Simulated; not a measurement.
# Fe3Sr, PBE: a self-consistent calculation at fixed positions

Program: an electronic-structure code (development build), plane waves with its own PAW datasets. The cell is a known structure type with other elements put in, then strained and with its atoms displaced. It was generated, and needn't be a real material.

## Input

Lengths are in Å, energies in eV and positions fractional. Keys for the starting density, mixing and convergence are left out.

```yaml
crystal:
  lattice:
    - [4.116984, -0.00065, 0.017945]
    - [-0.00065, 4.115936, 0.018901]
    - [0.017945, 0.018901, 4.110546]
  atoms:
    - { symbol: Fe, position: [0.042943, 0.586933, 0.533272] }
    - { symbol: Fe, position: [0.493689, 0.003344, 0.537144] }
    - { symbol: Fe, position: [0.463062, 0.443109, 0.034327] }
    - { symbol: Sr, position: [0.954697, 0.002841, 0.948737] }
kpoints:
  mp_grid: { grid: [5, 5, 5], shift: [0.5, 0.5, 0.5] }
magnetization:
  spin_polarized: false
scf:
  occupations: { method: fermi_dirac }
  lower_state_search: "off"
hamiltonian:
  pseudopotentials: { kind: paw }
  xc: pbe
basis:
  ecutwfc: 420
```

## Result

- Free energy: -16979.2008 eV per cell, -4244.8002 eV per atom (its zero depends on the PAW datasets)
- Energy extrapolated to zero smearing: -16978.9845 eV per cell
- Valence electrons: 58
- k-points at the start of the run: 63
- Spin: not polarised

Electrons near each atom are the smooth valence density's integral over a sphere (radii in Å: Fe 1.40, Sr 1.40). The spheres may overlap, only waves up to 11 Å⁻¹ are summed, and the values aren't ionic charges.

| Atom | Electrons |
|---|---|
| Fe 1 | 15.44 |
| Fe 2 | 15.44 |
| Fe 3 | 15.34 |
| Sr 4 | 8.49 |

Long-wave Fourier components of the smooth valence density, as its integral over the cell times exp(-iG·r), in electrons:

| h k l | d, Å | Re | Im |
|---|---|---|---|
| 1 0 0 | 4.117 | -7.22 | -5.34 |
| 0 1 0 | 4.116 | -4.06 | 1.86 |
| 0 0 1 | 4.110 | -6.83 | 5.01 |
| 0 1 1 | 2.922 | -9.55 | -5.20 |
| 1 0 1 | 2.921 | -6.46 | 5.38 |
| 1 -1 0 | 2.911 | -6.59 | -3.83 |
| 1 1 0 | 2.910 | -5.26 | 15.4 |
| 1 0 -1 | 2.896 | -6.03 | -1.28 |
| 0 1 -1 | 2.895 | -5.55 | -13.6 |
| 1 1 1 | 2.389 | 26.4 | -5.04 |
| 1 -1 -1 | 2.376 | 30.9 | 8.21 |
| 1 -1 1 | 2.375 | 31.2 | -2.37 |
| 1 1 -1 | 2.361 | 27.3 | 3.72 |
| 2 0 0 | 2.058 | 25.7 | 1.37 |

This state isn't known to be the ground state.
